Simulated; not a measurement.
# SnSe4Cu2Hg, a composed functional: a self-consistent calculation at fixed positions

Program: an electronic-structure code (development build), plane waves with its own PAW datasets. The cell is strained, with displaced atoms. It was generated, and needn't be a real material.

## Input

Lengths are in Å, energies in eV and positions fractional. Keys for the starting density, mixing and convergence are left out.

```yaml
crystal:
  lattice:
    - [-0.008682, 5.809905, 0.01564]
    - [5.817508, -0.008682, 0.011714]
    - [2.89294, 2.885293, -5.654179]
  atoms:
    - { symbol: Sn, position: [0.529071, 0.521628, 0.989091] }
    - { symbol: Se, position: [0.389777, 0.411243, 0.742921] }
    - { symbol: Se, position: [0.619443, 0.111106, 0.27475] }
    - { symbol: Se, position: [0.905677, 0.845013, 0.710904] }
    - { symbol: Se, position: [0.230424, 0.611153, 0.245336] }
    - { symbol: Cu, position: [0.750434, 0.26921, 0.502487] }
    - { symbol: Cu, position: [0.28969, 0.75739, 0.476036] }
    - { symbol: Hg, position: [0.994338, 0.010402, 0.950128] }
kpoints:
  mp_grid: { grid: [4, 4, 3], shift: [0.0, 0.5, 0.0] }
magnetization:
  spin_polarized: false
scf:
  occupations: { method: cold, width: 0.1739 }
  lower_state_search: "off"
hamiltonian:
  pseudopotentials: { kind: paw }
  xc: { exchange: r2scan, correlation: pbe }
basis:
  ecutwfc: 500
```

## Result

- Free energy: -55036.7240 eV per cell, -6879.5905 eV per atom (its zero depends on the PAW datasets)
- Energy extrapolated to zero smearing: -55036.7240 eV per cell
- Valence electrons: 136
- k-points at the start of the run: 24
- Spin: not polarised

Electrons near each atom are the smooth valence density's integral over a sphere (radii in Å: Sn 1.40, Se 1.40, Cu 1.40, Hg 1.40). The spheres may overlap, only waves up to 11 Å⁻¹ are summed, and the values aren't ionic charges.

| Atom | Electrons |
|---|---|
| Sn 1 | 12.66 |
| Se 2 | 15.21 |
| Se 3 | 15.17 |
| Se 4 | 15.34 |
| Se 5 | 15.47 |
| Cu 6 | 18.27 |
| Cu 7 | 18.88 |
| Hg 8 | 18.58 |

Long-wave Fourier components of the smooth valence density, as its integral over the cell times exp(-iG·r), in electrons:

| h k l | d, Å | Re | Im |
|---|---|---|---|
| 0 0 1 | 5.668 | -12.6 | 3.39 |
| 0 1 0 | 5.184 | 0.40 | 4.63 |
| 1 0 0 | 5.182 | -6.09 | -2.31 |
| 0 1 1 | 5.167 | 2.24 | -0.08 |
| 1 0 1 | 5.159 | 2.25 | 12.3 |
| 1 -1 0 | 4.117 | -4.65 | 8.85 |
| 1 1 1 | 4.105 | -8.99 | -0.27 |
| 1 1 0 | 3.335 | 60.2 | 34.5 |
| 1 -1 -1 | 3.333 | 38.5 | -47.9 |
| 1 -1 1 | 3.329 | 61.1 | 49.4 |
| 1 1 2 | 3.314 | 44.8 | -39.3 |
| 1 0 -1 | 3.175 | 12.5 | -12.6 |
| 0 1 -1 | 3.175 | 2.83 | -0.25 |
| 0 1 2 | 3.163 | 7.46 | 4.99 |

This state isn't known to be the ground state.
